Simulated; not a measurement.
# Ga2B2O6, r2SCAN: a self-consistent calculation at fixed positions

Program: an electronic-structure code (development build), plane waves with its own PAW datasets. The cell matches entry 1520321 of the Crystallography Open Database, at 1.010 times its volume per atom.

## Input

Lengths are in Å, energies in eV and positions fractional. Keys for the starting density, mixing and convergence are left out.

```yaml
crystal:
  lattice:
    - [2.290524, 3.967299, 0.0]
    - [-2.290524, 3.967299, 0.0]
    - [0.0, -2.644866, 4.741148]
  atoms:
    - { symbol: Ga, position: [0.0, 0.0, 0.0] }
    - { symbol: Ga, position: [0.5, 0.5, 0.5] }
    - { symbol: B, position: [0.25, 0.25, 0.75] }
    - { symbol: B, position: [0.75, 0.75, 0.25] }
    - { symbol: O, position: [0.55201, 0.25, 0.75] }
    - { symbol: O, position: [0.94799, 0.55201, 0.75] }
    - { symbol: O, position: [0.25, 0.94799, 0.75] }
    - { symbol: O, position: [0.44799, 0.75, 0.25] }
    - { symbol: O, position: [0.05201, 0.44799, 0.25] }
    - { symbol: O, position: [0.75, 0.05201, 0.25] }
kpoints:
  mp_grid: { grid: [5, 5, 4], shift: [0.0, 0.0, 0.0] }
magnetization:
  spin_polarized: false
scf:
  occupations: { method: fermi_dirac, width: 0.0104 }
  lower_state_search: "off"
hamiltonian:
  pseudopotentials: { kind: paw }
  xc: r2scan
basis:
  ecutwfc: 500
```

## Result

- Free energy: -11312.9683 eV per cell, -1131.2968 eV per atom (its zero depends on the PAW datasets)
- Energy extrapolated to zero smearing: -11312.9683 eV per cell
- Valence electrons: 68
- k-points at the start of the run: 33
- Spin: not polarised

Electrons near each atom are the smooth valence density's integral over a sphere (radii in Å: Ga 1.40, B 1.15, O 0.95). The spheres may overlap, only waves up to 11 Å⁻¹ are summed, and the values aren't ionic charges.

| Atom | Electrons |
|---|---|
| Ga 1 | 12.72 |
| Ga 2 | 12.72 |
| B 3 | 5.22 |
| B 4 | 5.22 |
| O 5 | 5.97 |
| O 6 | 5.97 |
| O 7 | 5.97 |
| O 8 | 5.97 |
| O 9 | 5.97 |
| O 10 | 5.97 |

Long-wave Fourier components of the smooth valence density, as its integral over the cell times exp(-iG·r), in electrons:

| h k l | d, Å | Re | Im |
|---|---|---|---|
| 1 0 -1 | 3.465 | 12.8 | 0.00 |
| 0 1 -1 | 3.465 | 12.8 | 0.00 |
| 1 1 0 | 3.465 | 12.8 | 0.00 |
| 0 1 1 | 2.648 | 21.5 | 0.00 |
| 1 0 1 | 2.648 | 21.5 | 0.00 |
| 1 1 -2 | 2.648 | 21.5 | 0.00 |
| 0 0 2 | 2.371 | -8.43 | 0.00 |
| 1 -1 0 | 2.291 | 6.24 | 0.00 |
| 2 1 -1 | 2.291 | 6.24 | 0.00 |
| 1 2 -1 | 2.291 | 6.24 | 0.00 |
| 1 -1 1 | 2.062 | 16.1 | 0.00 |
| 1 -1 -1 | 2.062 | -16.1 | 0.00 |
| 2 1 -2 | 2.062 | 16.1 | 0.00 |
| 1 2 0 | 2.062 | 16.1 | 0.00 |

This state isn't known to be the ground state.
